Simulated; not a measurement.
# GaNi2Hf, a composed functional: a self-consistent calculation at fixed positions

Program: an electronic-structure code (development build), plane waves with its own PAW datasets. The cell matches entry 1523077 of the Crystallography Open Database, at 1.011 times its volume per atom.

## Input

Lengths are in Å, energies in eV and positions fractional. Keys for the starting density, mixing and convergence are left out.

```yaml
crystal:
  lattice:
    - [0.0, 3.03368, 3.03368]
    - [3.03368, 0.0, 3.03368]
    - [3.03368, 3.03368, 0.0]
  atoms:
    - { symbol: Ga, position: [0.0, 0.0, 0.0] }
    - { symbol: Ni, position: [0.25, 0.25, 0.25] }
    - { symbol: Ni, position: [0.75, 0.75, 0.75] }
    - { symbol: Hf, position: [0.5, 0.5, 0.5] }
kpoints:
  mp_grid: { grid: [3, 3, 3], shift: [0, 0, 0] }
magnetization:
  spin_polarized: false
scf:
  occupations: { method: fermi_dirac }
hamiltonian:
  pseudopotentials: { kind: paw }
  xc:
    exchange: hjs_pbesol
    correlation: pbesol
    exx: { coeff: 0.184, omega: 0.164 }
basis:
  ecutwfc: 420
```

## Result

The hybrid ran on the mesh above. Its free energy and density were then corrected to a 5×5×5 mesh, by adding the change that a PBEsol run showed between the two meshes.

- Free energy: -30997.5606 eV per cell, -7749.3902 eV per atom (its zero depends on the PAW datasets)
- Valence electrons: 75
- k-points at the start of the run: 4
- Spin: not polarised

Electrons near each atom are the smooth valence density's integral over a sphere (radii in Å: Ga 1.40, Ni 1.38, Hf 1.40). The spheres may overlap, only waves up to 11 Å⁻¹ are summed, and the values aren't ionic charges.

| Atom | Electrons |
|---|---|
| Ga 1 | 12.33 |
| Ni 2 | 17.95 |
| Ni 3 | 17.95 |
| Hf 4 | 24.16 |

Long-wave Fourier components of the smooth valence density, as its integral over the cell times exp(-iG·r), in electrons:

| h k l | d, Å | Re | Im |
|---|---|---|---|
| 0 1 0 | 3.503 | -9.19 | 0.00 |
| 1 0 0 | 3.503 | -9.19 | 0.00 |
| 0 0 1 | 3.503 | -9.19 | 0.00 |
| 1 1 1 | 3.503 | -9.19 | 0.00 |
| 0 1 1 | 3.034 | -0.90 | 0.00 |
| 1 0 1 | 3.034 | -0.90 | 0.00 |
| 1 1 0 | 3.034 | -0.90 | 0.00 |
| 0 1 -1 | 2.145 | 42.5 | 0.00 |
| 1 0 -1 | 2.145 | 42.5 | 0.00 |
| 1 1 2 | 2.145 | 42.5 | 0.00 |
| 1 2 1 | 2.145 | 42.5 | 0.00 |
| 1 -1 0 | 2.145 | 42.5 | 0.00 |
| 2 1 1 | 2.145 | 42.5 | 0.00 |
| 0 2 1 | 1.829 | -4.39 | 0.00 |

This state isn't known to be the ground state.
